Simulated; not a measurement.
# MgS, a composed functional: a self-consistent calculation at fixed positions

Program: an electronic-structure code (development build), plane waves with its own PAW datasets. The cell is a known structure type with other elements put in, at an estimated volume. It was generated, and needn't be a real material.

## Input

Lengths are in Å, energies in eV and positions fractional. Keys for the starting density, mixing and convergence are left out.

```yaml
crystal:
  lattice:
    - [0.0, 2.601211, 2.601211]
    - [2.601211, 0.0, 2.601211]
    - [2.601211, 2.601211, 0.0]
  atoms:
    - { symbol: Mg, position: [0.0, 0.0, 0.0] }
    - { symbol: S, position: [0.5, 0.5, 0.5] }
kpoints:
  mp_grid: { grid: [6, 6, 6], shift: [0.0, 0.0, 0.0] }
magnetization:
  spin_polarized: false
scf:
  occupations: { method: cold, width: 0.2822 }
  lower_state_search: "off"
hamiltonian:
  pseudopotentials: { kind: paw }
  xc:
    exchange: { pbe: { weight: 1.0, kappa: 0.806, mu: 0.1224 } }
    correlation: pbe
basis:
  ecutwfc: 420
```

## Result

- Free energy: -2794.8654 eV per cell, -1397.4327 eV per atom (its zero depends on the PAW datasets)
- Energy extrapolated to zero smearing: -2794.8654 eV per cell
- Valence electrons: 16
- k-points at the start of the run: 16
- Spin: not polarised

Electrons near each atom are the smooth valence density's integral over a sphere (radii in Å: Mg 1.40, S 1.32). The spheres may overlap, only waves up to 11 Å⁻¹ are summed, and the values aren't ionic charges.

| Atom | Electrons |
|---|---|
| Mg 1 | 8.96 |
| S 2 | 5.44 |

Long-wave Fourier components of the smooth valence density, as its integral over the cell times exp(-iG·r), in electrons:

| h k l | d, Å | Re | Im |
|---|---|---|---|
| 0 0 1 | 3.004 | 4.37 | 0.00 |
| 0 1 0 | 3.004 | 4.37 | 0.00 |
| 1 0 0 | 3.004 | 4.37 | 0.00 |
| 1 1 1 | 3.004 | 4.37 | 0.00 |
| 0 1 1 | 2.601 | 8.58 | 0.00 |
| 1 0 1 | 2.601 | 8.58 | 0.00 |
| 1 1 0 | 2.601 | 8.58 | 0.00 |
| 0 1 -1 | 1.839 | 5.91 | 0.00 |
| 1 0 -1 | 1.839 | 5.91 | 0.00 |
| 1 1 2 | 1.839 | 5.91 | 0.00 |
| 1 -1 0 | 1.839 | 5.91 | 0.00 |
| 1 2 1 | 1.839 | 5.91 | 0.00 |
| 2 1 1 | 1.839 | 5.91 | 0.00 |
| 0 1 2 | 1.569 | 4.77 | 0.00 |

This state isn't known to be the ground state.
